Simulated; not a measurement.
# NaCrS2, r2SCAN0: a self-consistent calculation at fixed positions

Program: an electronic-structure code (development build), plane waves with its own PAW datasets. The cell is a crystal's, with a point defect. It was generated, and needn't be a real material.

## Input

Lengths are in Å, energies in eV and positions fractional. Keys for the starting density, mixing and convergence are left out.

```yaml
crystal:
  lattice:
    - [3.507899, 0.022069, -0.007885]
    - [-1.734837, 3.032094, -0.022071]
    - [-1.762073, 0.948122, 6.333019]
  atoms:
    - { symbol: Na, position: [0.467548, 0.486164, 0.494249], spin: 0.0 }
    - { symbol: Cr, position: [0.222271, 0.73358, 0.780683], spin: 3.0 }
    - { symbol: S, position: [0.745347, 0.230126, 0.200887], spin: 0.0 }
    - { symbol: S, position: [0.018598, 0.050187, 0.984802], spin: 0.0 }
kpoints:
  mp_grid: { grid: [4, 4, 2], shift: [0, 0, 0] }
magnetization:
  spin_polarized: true
scf:
  occupations: { method: fermi_dirac }
hamiltonian:
  pseudopotentials: { kind: paw }
  xc: r2scan0
basis:
  ecutwfc: 500
```

## Result

The hybrid ran on the mesh above. Its free energy and density were then corrected to a 6×6×3 mesh, by adding the change that an r2SCAN run showed between the two meshes.

- Free energy: -6678.6060 eV per cell, -1669.6515 eV per atom (its zero depends on the PAW datasets)
- Valence electrons: 35
- k-points at the start of the run: 20
- Spin: collinear
- Total spin moment of the cell: about 4.3 μB

Electrons near each atom are the smooth valence density's integral over a sphere (radii in Å: Na 1.40, Cr 1.40, S 1.32). The spheres may overlap, only waves up to 11 Å⁻¹ are summed, and the values aren't ionic charges. The spin moments are the program's own, from other spheres that don't overlap.

| Atom | Electrons | Spin moment, μB |
|---|---|---|
| Na 1 | 8.50 | 0.07 |
| Cr 2 | 13.29 | 3.59 |
| S 3 | 5.35 | 0.12 |
| S 4 | 5.53 | -0.11 |

Long-wave Fourier components of the smooth valence density, as the integral over the cell of the density times exp(-iG·r), in electrons:

| h k l | d, Å | Re | Im |
|---|---|---|---|
| 0 0 1 | 6.337 | 0.70 | 7.71 |
| 0 0 2 | 3.168 | -1.94 | 3.31 |
| 0 1 0 | 3.013 | -4.85 | 5.46 |
| 1 0 0 | 3.011 | -2.36 | -8.29 |
| 1 -1 -1 | 2.983 | -7.56 | 6.34 |
| 1 0 -1 | 2.920 | -2.17 | -2.15 |
| 1 -1 0 | 2.885 | -2.77 | 0.98 |
| 0 1 1 | 2.883 | -2.48 | 0.16 |
| 0 1 -1 | 2.583 | 17.7 | 1.71 |
| 1 0 1 | 2.556 | 18.0 | 1.89 |
| 1 -1 -2 | 2.545 | 17.1 | 2.66 |
| 1 0 -2 | 2.396 | -9.60 | 4.12 |
| 1 -1 1 | 2.372 | -5.74 | -6.90 |
| 0 1 2 | 2.356 | -7.58 | -7.55 |

This state isn't known to be the ground state. The atoms' spin moments are those before the correction to the finer mesh. A hybrid can settle in a wrong state on a partly filled d or f shell, so these values are doubtful.
